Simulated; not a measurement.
# Mo4In2Ge4, r2SCAN with spin-orbit coupling: a self-consistent calculation at fixed positions

Program: an electronic-structure code (development build), plane waves with its own PAW datasets. The cell is a known structure type with other elements put in, then strained and with its atoms displaced. It was generated, and needn't be a real material.

## Input

Lengths are in Å, energies in eV and positions fractional. Keys for the starting density, mixing and convergence are left out.

```yaml
crystal:
  lattice:
    - [6.755909, -0.058586, -0.030457]
    - [-0.058586, 6.469946, -0.118479]
    - [-0.017475, -0.067978, 3.800701]
  atoms:
    - { symbol: Mo, position: [0.18464, 0.69898, 0.454236] }
    - { symbol: Mo, position: [0.306838, 0.228852, 0.469846] }
    - { symbol: Mo, position: [0.847897, 0.334622, 0.458283] }
    - { symbol: Mo, position: [0.676412, 0.822412, 0.449098] }
    - { symbol: In, position: [0.012309, 0.010548, 0.032818] }
    - { symbol: In, position: [0.506178, 0.488308, 0.977849] }
    - { symbol: Ge, position: [0.391919, 0.862532, 0.964536] }
    - { symbol: Ge, position: [0.125646, 0.396688, 0.972469] }
    - { symbol: Ge, position: [0.655796, 0.13658, 0.996941] }
    - { symbol: Ge, position: [0.855783, 0.610347, 0.98983] }
kpoints:
  mp_grid: { grid: [3, 3, 5], shift: [0.5, 0.5, 0.5] }
magnetization:
  noncollinear: true
  spin_orbit: true
scf:
  occupations: { method: fermi_dirac }
hamiltonian:
  pseudopotentials: { kind: paw_fr }
  xc: r2scan
basis:
  ecutwfc: 500
```

## Result

- Free energy: -48246.7195 eV per cell, -4824.6719 eV per atom (its zero depends on the PAW datasets)
- Energy extrapolated to zero smearing: -48246.6082 eV per cell
- Valence electrons: 138
- k-points at the start of the run: 23
- Spin: spinor wavefunctions, with every site's spin moment under 0.01 μB

Electrons near each atom are the smooth valence density's integral over a sphere (radii in Å: Mo 1.40, In 1.40, Ge 1.40). The spheres may overlap, only waves up to 11 Å⁻¹ are summed, and the values aren't ionic charges.

| Atom | Electrons |
|---|---|
| Mo 1 | 12.63 |
| Mo 2 | 12.65 |
| Mo 3 | 12.79 |
| Mo 4 | 12.60 |
| In 5 | 11.71 |
| In 6 | 11.86 |
| Ge 7 | 13.36 |
| Ge 8 | 13.65 |
| Ge 9 | 13.41 |
| Ge 10 | 13.55 |

Long-wave Fourier components of the smooth valence density, as its integral over the cell times exp(-iG·r), in electrons:

| h k l | d, Å | Re | Im |
|---|---|---|---|
| 1 0 0 | 6.755 | 2.03 | 1.35 |
| 0 1 0 | 6.466 | -6.41 | -1.18 |
| 1 -1 0 | 4.713 | -9.65 | 5.71 |
| 1 1 0 | 4.630 | -9.02 | -2.68 |
| 0 0 1 | 3.799 | 24.1 | -5.46 |
| 2 0 0 | 3.377 | -8.43 | -1.11 |
| 0 1 -1 | 3.329 | -0.98 | 2.16 |
| 1 0 -1 | 3.325 | -4.04 | 7.77 |
| 1 0 1 | 3.297 | 0.66 | 0.66 |
| 0 2 0 | 3.233 | -6.45 | 6.73 |
| 0 1 1 | 3.225 | -0.44 | -3.04 |
| 2 -1 0 | 3.016 | 4.67 | -4.59 |
| 1 -1 1 | 2.987 | -1.60 | -2.04 |
| 1 1 -1 | 2.985 | 2.71 | 0.01 |

A later search on this cell and these settings reached a lower state, so the state above isn't the ground state.
